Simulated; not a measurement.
# Ag8O4, PBE: a self-consistent calculation at fixed positions

Program: an electronic-structure code (development build), plane waves with its own PAW datasets. The cell is a known structure type with other elements put in, then strained and with its atoms displaced. It was generated, and needn't be a real material.

## Input

Lengths are in Å, energies in eV and positions fractional. Keys for the starting density, mixing and convergence are left out.

```yaml
crystal:
  lattice:
    - [0.134256, -0.006966, 5.704288]
    - [6.573387, 0.068035, 0.140858]
    - [3.276195, 5.001783, -2.787798]
  atoms:
    - { symbol: Ag, position: [0.518318, 0.980029, 0.509947] }
    - { symbol: Ag, position: [0.992423, 0.992419, 0.492193] }
    - { symbol: Ag, position: [0.977016, 0.507338, 0.4804] }
    - { symbol: Ag, position: [0.496266, 0.522319, 0.47507] }
    - { symbol: O, position: [0.096635, 0.222089, 0.207635] }
    - { symbol: O, position: [0.871367, 0.791992, 0.778247] }
    - { symbol: O, position: [0.405723, 0.415163, 0.817502] }
    - { symbol: O, position: [0.581675, 0.586299, 0.182561] }
    - { symbol: Ag, position: [0.998553, 0.033429, 0.979384] }
    - { symbol: Ag, position: [0.496211, 0.009112, 0.993551] }
    - { symbol: Ag, position: [0.244727, 0.48862, 0.00871] }
    - { symbol: Ag, position: [0.761492, 0.488003, 0.007574] }
kpoints:
  mp_grid: { grid: [4, 4, 4], shift: [0.5, 0.5, 0.0] }
magnetization:
  spin_polarized: false
scf:
  occupations: { method: fermi_dirac }
  lower_state_search: "off"
hamiltonian:
  pseudopotentials: { kind: paw }
  xc: pbe
basis:
  ecutwfc: 420
```

## Result

- Free energy: -62981.3209 eV per cell, -5248.4434 eV per atom (its zero depends on the PAW datasets)
- Energy extrapolated to zero smearing: -62981.2991 eV per cell
- Valence electrons: 176
- k-points at the start of the run: 32
- Spin: not polarised

Electrons near each atom are the smooth valence density's integral over a sphere (radii in Å: Ag 1.40, O 0.95). The spheres may overlap, only waves up to 11 Å⁻¹ are summed, and the values aren't ionic charges.

| Atom | Electrons |
|---|---|
| Ag 1 | 18.41 |
| Ag 2 | 18.14 |
| Ag 3 | 18.05 |
| Ag 4 | 18.12 |
| O 5 | 5.68 |
| O 6 | 5.70 |
| O 7 | 5.57 |
| O 8 | 5.64 |
| Ag 9 | 17.91 |
| Ag 10 | 17.96 |
| Ag 11 | 18.43 |
| Ag 12 | 18.53 |

Long-wave Fourier components of the smooth valence density, as its integral over the cell times exp(-iG·r), in electrons:

| h k l | d, Å | Re | Im |
|---|---|---|---|
| 0 1 1 | 5.533 | -8.70 | -3.48 |
| 0 1 0 | 5.423 | -7.35 | -0.96 |
| 0 0 1 | 4.963 | 7.04 | -3.07 |
| 1 0 -1 | 4.950 | 1.21 | -4.80 |
| 1 0 0 | 4.936 | 0.60 | 4.73 |
| 1 1 0 | 4.404 | -2.02 | -4.75 |
| 1 -1 -1 | 4.212 | -1.89 | -0.47 |
| 1 1 1 | 3.314 | -16.2 | -2.35 |
| 0 2 1 | 3.284 | -11.4 | -5.15 |
| 1 1 -1 | 3.274 | 14.6 | 0.55 |
| 1 -1 -2 | 3.238 | -16.7 | -2.35 |
| 1 -1 0 | 3.186 | 15.0 | 6.14 |
| 0 1 2 | 2.981 | 3.26 | -1.42 |
| 0 1 -1 | 2.929 | 0.52 | -17.1 |

This state isn't known to be the ground state.
